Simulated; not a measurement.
# Yb2In4Au8, PBE: a self-consistent calculation at fixed positions

Program: an electronic-structure code (development build), plane waves with its own PAW datasets. The cell is a known structure type with other elements put in, then strained and with its atoms displaced. It was generated, and needn't be a real material.

## Input

Lengths are in Å, energies in eV and positions fractional. Keys for the starting density, mixing and convergence are left out.

```yaml
crystal:
  lattice:
    - [2.902239, 4.911754, -0.027429]
    - [3.44114, -5.242525, 0.106267]
    - [-0.129095, 0.134374, -10.119264]
  atoms:
    - { symbol: Yb, position: [0.985489, 0.981373, 0.747096] }
    - { symbol: Yb, position: [0.98081, 0.965241, 0.251503] }
    - { symbol: In, position: [0.730604, 0.28374, 0.51001] }
    - { symbol: In, position: [0.248181, 0.715651, 0.499315] }
    - { symbol: In, position: [0.245649, 0.70685, 0.987361] }
    - { symbol: In, position: [0.743408, 0.261572, 0.010451] }
    - { symbol: Au, position: [0.289401, 0.158811, 0.006007] }
    - { symbol: Au, position: [0.679517, 0.810093, 0.002351] }
    - { symbol: Au, position: [0.143616, 0.294818, 0.500912] }
    - { symbol: Au, position: [0.854583, 0.689203, 0.509995] }
    - { symbol: Au, position: [0.501281, 0.998616, 0.687474] }
    - { symbol: Au, position: [0.031185, 0.502367, 0.818322] }
    - { symbol: Au, position: [0.502629, 0.999229, 0.315758] }
    - { symbol: Au, position: [0.994055, 0.505873, 0.1998] }
kpoints:
  mp_grid: { grid: [4, 3, 2], shift: [0.0, 0.0, 0.0] }
magnetization:
  spin_polarized: false
scf:
  occupations: { method: fermi_dirac }
  lower_state_search: "off"
hamiltonian:
  pseudopotentials: { kind: paw }
  xc: pbe
basis:
  ecutwfc: 420
```

## Result

- Free energy: -155169.8020 eV per cell, -11083.5573 eV per atom (its zero depends on the PAW datasets)
- Energy extrapolated to zero smearing: -155169.6558 eV per cell
- Valence electrons: 252
- k-points at the start of the run: 14
- Spin: not polarised

Electrons near each atom are the smooth valence density's integral over a sphere (radii in Å: Yb 1.40, In 1.40, Au 1.40). The spheres may overlap, only waves up to 11 Å⁻¹ are summed, and the values aren't ionic charges.

| Atom | Electrons |
|---|---|
| Yb 1 | 22.06 |
| Yb 2 | 22.06 |
| In 3 | 12.12 |
| In 4 | 12.22 |
| In 5 | 12.38 |
| In 6 | 11.87 |
| Au 7 | 17.96 |
| Au 8 | 18.05 |
| Au 9 | 18.07 |
| Au 10 | 18.31 |
| Au 11 | 17.98 |
| Au 12 | 18.19 |
| Au 13 | 17.94 |
| Au 14 | 17.93 |

Long-wave Fourier components of the smooth valence density, as its integral over the cell times exp(-iG·r), in electrons:

| h k l | d, Å | Re | Im |
|---|---|---|---|
| 0 0 1 | 10.115 | -1.68 | 0.56 |
| 0 1 0 | 5.627 | 37.3 | 8.63 |
| 1 0 0 | 5.121 | 47.9 | 1.18 |
| 0 0 2 | 5.057 | 18.6 | -2.05 |
| 1 -1 0 | 5.055 | -24.0 | -0.99 |
| 0 1 -1 | 4.990 | 0.65 | 1.69 |
| 0 1 1 | 4.847 | 1.47 | 1.72 |
| 1 0 -1 | 4.581 | -9.40 | -2.15 |
| 1 -1 1 | 4.567 | -0.20 | 3.91 |
| 1 0 1 | 4.558 | -2.03 | -2.35 |
| 1 -1 -1 | 4.478 | 8.72 | 3.64 |
| 0 1 -2 | 3.827 | -36.0 | -4.06 |
| 0 1 2 | 3.699 | -40.5 | -8.69 |
| 1 -1 2 | 3.620 | -3.69 | -3.36 |

This state isn't known to be the ground state.
